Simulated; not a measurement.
# S8SnMo6, BLYP: a self-consistent calculation at fixed positions

Program: an electronic-structure code (development build), plane waves with its own PAW datasets. The cell matches entry 1529760 of the Crystallography Open Database, at 1.006 times its volume per atom.

## Input

Lengths are in Å, energies in eV and positions fractional. Keys for the starting density, mixing and convergence are left out.

```yaml
crystal:
  lattice:
    - [6.53919989, 0.0, 0.0]
    - [0.03424389, 6.53910973, 0.0]
    - [0.03424389, 0.03406355, 6.53901956]
  atoms:
    - { symbol: S, position: [0.37939, 0.12593, 0.74358] }
    - { symbol: S, position: [0.74358, 0.37939, 0.12593] }
    - { symbol: S, position: [0.12593, 0.74358, 0.37939] }
    - { symbol: S, position: [0.62061, 0.87407, 0.25642] }
    - { symbol: S, position: [0.25642, 0.62061, 0.87407] }
    - { symbol: S, position: [0.87407, 0.25642, 0.62061] }
    - { symbol: S, position: [0.24117, 0.24117, 0.24117] }
    - { symbol: S, position: [0.75883, 0.75883, 0.75883] }
    - { symbol: Sn, position: [0.0, 0.0, 0.0] }
    - { symbol: Mo, position: [0.22509, 0.41632, 0.56109] }
    - { symbol: Mo, position: [0.56109, 0.22509, 0.41632] }
    - { symbol: Mo, position: [0.41632, 0.56109, 0.22509] }
    - { symbol: Mo, position: [0.77491, 0.58368, 0.43891] }
    - { symbol: Mo, position: [0.43891, 0.77491, 0.58368] }
    - { symbol: Mo, position: [0.58368, 0.43891, 0.77491] }
kpoints:
  mp_grid: { grid: [3, 3, 3], shift: [0.0, 0.0, 0.0] }
magnetization:
  spin_polarized: false
scf:
  occupations: { method: fermi_dirac }
  lower_state_search: "off"
hamiltonian:
  pseudopotentials: { kind: paw }
  xc: blyp
basis:
  ecutwfc: 420
```

## Result

- Free energy: -43117.4164 eV per cell, -2874.4944 eV per atom (its zero depends on the PAW datasets)
- Energy extrapolated to zero smearing: -43117.2688 eV per cell
- Valence electrons: 146
- k-points at the start of the run: 6
- Spin: not polarised

Electrons near each atom are the smooth valence density's integral over a sphere (radii in Å: S 1.32, Sn 1.40, Mo 1.40). The spheres may overlap, only waves up to 11 Å⁻¹ are summed, and the values aren't ionic charges.

| Atom | Electrons |
|---|---|
| S 1 | 5.53 |
| S 2 | 5.53 |
| S 3 | 5.53 |
| S 4 | 5.53 |
| S 5 | 5.53 |
| S 6 | 5.53 |
| S 7 | 5.61 |
| S 8 | 5.61 |
| Sn 9 | 11.98 |
| Mo 10 | 12.95 |
| Mo 11 | 12.95 |
| Mo 12 | 12.95 |
| Mo 13 | 12.95 |
| Mo 14 | 12.95 |
| Mo 15 | 12.95 |

Long-wave Fourier components of the smooth valence density, as its integral over the cell times exp(-iG·r), in electrons:

| h k l | d, Å | Re | Im |
|---|---|---|---|
| 0 1 0 | 6.539 | -27.8 | 0.00 |
| 0 0 1 | 6.539 | -27.8 | 0.00 |
| 1 0 0 | 6.539 | -27.8 | 0.00 |
| 0 1 1 | 4.636 | 18.1 | 0.00 |
| 1 1 0 | 4.636 | 18.1 | 0.00 |
| 1 0 1 | 4.636 | 18.1 | 0.00 |
| 0 1 -1 | 4.612 | 17.1 | 0.00 |
| 1 -1 0 | 4.612 | 17.1 | 0.00 |
| 1 0 -1 | 4.612 | 17.1 | 0.00 |
| 1 1 1 | 3.795 | 24.8 | 0.00 |
| 1 1 -1 | 3.769 | 14.0 | 0.00 |
| 1 -1 1 | 3.769 | 14.0 | 0.00 |
| 1 -1 -1 | 3.769 | 14.0 | 0.00 |
| 0 2 0 | 3.269 | 1.38 | 0.00 |

This state isn't known to be the ground state.
